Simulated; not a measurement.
# I6Cs2Pd, a composed functional: a self-consistent calculation at fixed positions

Program: an electronic-structure code (development build), plane waves with its own PAW datasets. The cell is a known structure type with other elements put in, then strained and with its atoms displaced. It was generated, and needn't be a real material.

## Input

Lengths are in Å, energies in eV and positions fractional. Keys for the starting density, mixing and convergence are left out.

```yaml
crystal:
  lattice:
    - [0.0085, 5.581459, 5.561861]
    - [5.5343, 0.007691, 5.56267]
    - [5.532238, 5.580206, 0.009753]
  atoms:
    - { symbol: I, position: [0.22259, 0.250819, 0.743177] }
    - { symbol: I, position: [0.768332, 0.766786, 0.207888] }
    - { symbol: I, position: [0.732491, 0.19416, 0.293472] }
    - { symbol: I, position: [0.28029, 0.724328, 0.735275] }
    - { symbol: I, position: [0.251104, 0.738689, 0.302371] }
    - { symbol: I, position: [0.763652, 0.266466, 0.783274] }
    - { symbol: Cs, position: [0.254069, 0.262968, 0.247744] }
    - { symbol: Cs, position: [0.719753, 0.764006, 0.77496] }
    - { symbol: Pd, position: [0.971902, 0.012411, 0.006838] }
kpoints:
  mp_grid: { grid: [2, 2, 2], shift: [0, 0, 0] }
magnetization:
  spin_polarized: false
scf:
  occupations: { method: gaussian, width: 0.0498 }
hamiltonian:
  pseudopotentials: { kind: paw }
  xc:
    exchange: pbe
    correlation: pbe
    exx: { coeff: 0.249, omega: 0.279 }
basis:
  ecutwfc: 420
```

## Result

The hybrid ran on the mesh above. Its free energy and density were then corrected to a 3×3×3 mesh, by adding the change that a PBE run showed between the two meshes.

- Free energy: -63437.6638 eV per cell, -7048.6293 eV per atom (its zero depends on the PAW datasets)
- Valence electrons: 138
- k-points at the start of the run: 8
- Spin: not polarised

Electrons near each atom are the smooth valence density's integral over a sphere (radii in Å: I 1.40, Cs 1.40, Pd 1.40). The spheres may overlap, only waves up to 11 Å⁻¹ are summed, and the values aren't ionic charges.

| Atom | Electrons |
|---|---|
| I 1 | 15.10 |
| I 2 | 15.15 |
| I 3 | 15.09 |
| I 4 | 15.04 |
| I 5 | 15.05 |
| I 6 | 15.17 |
| Cs 7 | 6.69 |
| Cs 8 | 6.70 |
| Pd 9 | 17.37 |

Long-wave Fourier components of the smooth valence density, as its integral over the cell times exp(-iG·r), in electrons:

| h k l | d, Å | Re | Im |
|---|---|---|---|
| 1 1 1 | 6.424 | 22.6 | 0.73 |
| 0 1 0 | 6.412 | 17.8 | -0.46 |
| 1 0 0 | 6.410 | 15.4 | 2.82 |
| 0 0 1 | 6.409 | 13.4 | 0.67 |
| 1 0 1 | 5.577 | 32.2 | 12.4 |
| 1 1 0 | 5.557 | 30.4 | 6.50 |
| 0 1 1 | 5.529 | 30.8 | -9.93 |
| 2 1 1 | 3.940 | -0.26 | 10.6 |
| 0 1 -1 | 3.933 | -2.45 | 6.30 |
| 1 1 2 | 3.929 | 1.43 | 18.7 |
| 1 -1 0 | 3.924 | -1.61 | 15.0 |
| 1 2 1 | 3.923 | -1.45 | -20.8 |
| 1 0 -1 | 3.916 | -0.94 | 11.5 |
| 2 1 2 | 3.362 | 14.3 | 3.89 |

This state isn't known to be the ground state.
